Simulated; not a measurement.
# Si4Ru4Er2, PBE: a self-consistent calculation at fixed positions

Program: an electronic-structure code (development build), plane waves with its own PAW datasets. The cell is a slab in vacuum. It was generated, and needn't be a real material.

## Input

Lengths are in Å, energies in eV and positions fractional. Keys for the starting density, mixing and convergence are left out.

```yaml
crystal:
  lattice:
    - [4.004427, 0.0, 0.0]
    - [1.859612, -5.255695, 0.0]
    - [0.0, 0.0, 16.893531]
  atoms:
    - { symbol: Si, position: [0.272583, 0.49271, 0.187146] }
    - { symbol: Si, position: [0.063478, 0.774394, 0.407767] }
    - { symbol: Si, position: [0.558865, 0.813241, 0.034287] }
    - { symbol: Si, position: [0.49558, 0.081518, 0.23919] }
    - { symbol: Ru, position: [0.64403, 0.723151, 0.163291] }
    - { symbol: Ru, position: [0.510877, 0.967658, 0.39851] }
    - { symbol: Ru, position: [0.251449, 0.532421, 0.043706] }
    - { symbol: Ru, position: [0.048925, 0.83371, 0.272598] }
    - { symbol: Er, position: [0.906022, 0.145631, 0.113667] }
    - { symbol: Er, position: [0.818034, 0.331665, 0.334002] }
kpoints:
  mp_grid: { grid: [5, 4, 1], shift: [0.0, 0.0, 0.0] }
magnetization:
  spin_polarized: false
scf:
  occupations: { method: fermi_dirac }
  lower_state_search: "off"
hamiltonian:
  pseudopotentials: { kind: paw }
  xc: pbe
basis:
  ecutwfc: 420
```

## Result

- Free energy: -50230.4823 eV per cell, -5023.0482 eV per atom (its zero depends on the PAW datasets)
- Energy extrapolated to zero smearing: -50229.8672 eV per cell
- Valence electrons: 124
- k-points at the start of the run: 11
- Spin: not polarised

Electrons near each atom are the smooth valence density's integral over a sphere (radii in Å: Si 1.40, Ru 1.40, Er 1.40). The spheres may overlap, only waves up to 11 Å⁻¹ are summed, and the values aren't ionic charges.

| Atom | Electrons |
|---|---|
| Si 1 | 4.10 |
| Si 2 | 3.93 |
| Si 3 | 3.61 |
| Si 4 | 4.09 |
| Ru 5 | 15.66 |
| Ru 6 | 15.30 |
| Ru 7 | 15.10 |
| Ru 8 | 15.56 |
| Er 9 | 20.09 |
| Er 10 | 20.05 |

Long-wave Fourier components of the smooth valence density, as its integral over the cell times exp(-iG·r), in electrons:

| h k l | d, Å | Re | Im |
|---|---|---|---|
| 0 0 1 | 16.893 | 16.2 | -85.8 |
| 0 0 2 | 8.447 | -12.8 | -6.27 |
| 0 0 3 | 5.631 | 14.1 | -28.2 |
| 0 1 0 | 5.256 | 7.93 | 2.97 |
| 0 1 1 | 5.018 | -10.2 | -6.09 |
| 0 1 -1 | 5.018 | -14.0 | 11.4 |
| 0 1 2 | 4.462 | -0.71 | 1.42 |
| 0 1 -2 | 4.462 | -10.6 | -8.65 |
| 0 0 4 | 4.223 | -25.2 | -17.9 |
| 0 1 3 | 3.842 | -23.0 | -15.4 |
| 0 1 -3 | 3.842 | 0.83 | -5.18 |
| 1 0 0 | 3.775 | 10.7 | 17.4 |
| 1 1 0 | 3.708 | 15.5 | -6.82 |
| 1 0 1 | 3.684 | 26.1 | -17.8 |

This state isn't known to be the ground state.
